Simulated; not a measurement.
# Lu4S8Mg2, a composed functional: a self-consistent calculation at fixed positions

Program: an electronic-structure code (development build), plane waves with its own PAW datasets. The cell is strained, with displaced atoms. It was generated, and needn't be a real material.

## Input

Lengths are in Å, energies in eV and positions fractional. Keys for the starting density, mixing and convergence are left out.

```yaml
crystal:
  lattice:
    - [-0.109594, 5.61363, 5.566615]
    - [5.760495, -0.041099, 5.49812]
    - [5.69731, 5.481951, 0.022085]
  atoms:
    - { symbol: Lu, position: [0.620999, 0.627003, 0.610683] }
    - { symbol: Lu, position: [0.12357, 0.635604, 0.606521] }
    - { symbol: Lu, position: [0.607484, 0.636874, 0.14057] }
    - { symbol: Lu, position: [0.631756, 0.117555, 0.576511] }
    - { symbol: S, position: [0.404834, 0.317214, 0.368563] }
    - { symbol: S, position: [0.373939, 0.886105, 0.842778] }
    - { symbol: S, position: [0.35547, 0.407427, 0.900342] }
    - { symbol: S, position: [0.885412, 0.359982, 0.862051] }
    - { symbol: S, position: [0.892571, 0.362626, 0.394484] }
    - { symbol: S, position: [0.861157, 0.913859, 0.870647] }
    - { symbol: S, position: [0.386358, 0.868314, 0.354498] }
    - { symbol: S, position: [0.921262, 0.876253, 0.357116] }
    - { symbol: Mg, position: [0.027106, 0.968782, 0.046924] }
    - { symbol: Mg, position: [0.261033, 0.278419, 0.203979] }
kpoints:
  mp_grid: { grid: [3, 3, 3], shift: [0.5, 0.5, 0.5] }
magnetization:
  spin_polarized: false
scf:
  occupations: { method: fermi_dirac }
  lower_state_search: "off"
hamiltonian:
  pseudopotentials: { kind: paw }
  xc: { exchange: r2scan, correlation: pbe }
basis:
  ecutwfc: 500
```

## Result

- Free energy: -70090.0782 eV per cell, -5006.4342 eV per atom (its zero depends on the PAW datasets)
- Energy extrapolated to zero smearing: -70090.0782 eV per cell
- Valence electrons: 168
- k-points at the start of the run: 14
- Spin: not polarised

Electrons near each atom are the smooth valence density's integral over a sphere (radii in Å: Lu 1.40, S 1.32, Mg 1.40). The spheres may overlap, only waves up to 11 Å⁻¹ are summed, and the values aren't ionic charges.

| Atom | Electrons |
|---|---|
| Lu 1 | 22.64 |
| Lu 2 | 22.65 |
| Lu 3 | 22.60 |
| Lu 4 | 22.77 |
| S 5 | 5.49 |
| S 6 | 5.41 |
| S 7 | 5.56 |
| S 8 | 5.31 |
| S 9 | 5.35 |
| S 10 | 5.27 |
| S 11 | 5.45 |
| S 12 | 5.65 |
| Mg 13 | 9.41 |
| Mg 14 | 9.58 |

Long-wave Fourier components of the smooth valence density, as its integral over the cell times exp(-iG·r), in electrons:

| h k l | d, Å | Re | Im |
|---|---|---|---|
| 1 0 0 | 6.609 | -23.9 | 19.0 |
| 0 1 0 | 6.500 | -19.0 | 25.7 |
| 1 1 1 | 6.444 | -17.1 | -24.8 |
| 0 0 1 | 6.407 | -29.1 | 10.3 |
| 0 1 1 | 5.782 | -1.89 | -3.36 |
| 1 0 1 | 5.566 | 3.09 | -4.72 |
| 1 1 0 | 5.521 | 3.71 | 1.97 |
| 1 -1 0 | 4.072 | 13.8 | 3.57 |
| 1 0 -1 | 4.008 | 14.5 | -12.6 |
| 1 2 1 | 3.977 | 17.1 | -17.8 |
| 2 1 1 | 3.952 | 14.0 | -2.79 |
| 1 1 2 | 3.950 | 10.5 | 15.6 |
| 0 1 -1 | 3.888 | 13.3 | -0.08 |
| 1 -1 -1 | 3.502 | 39.2 | 34.4 |

This state isn't known to be the ground state.
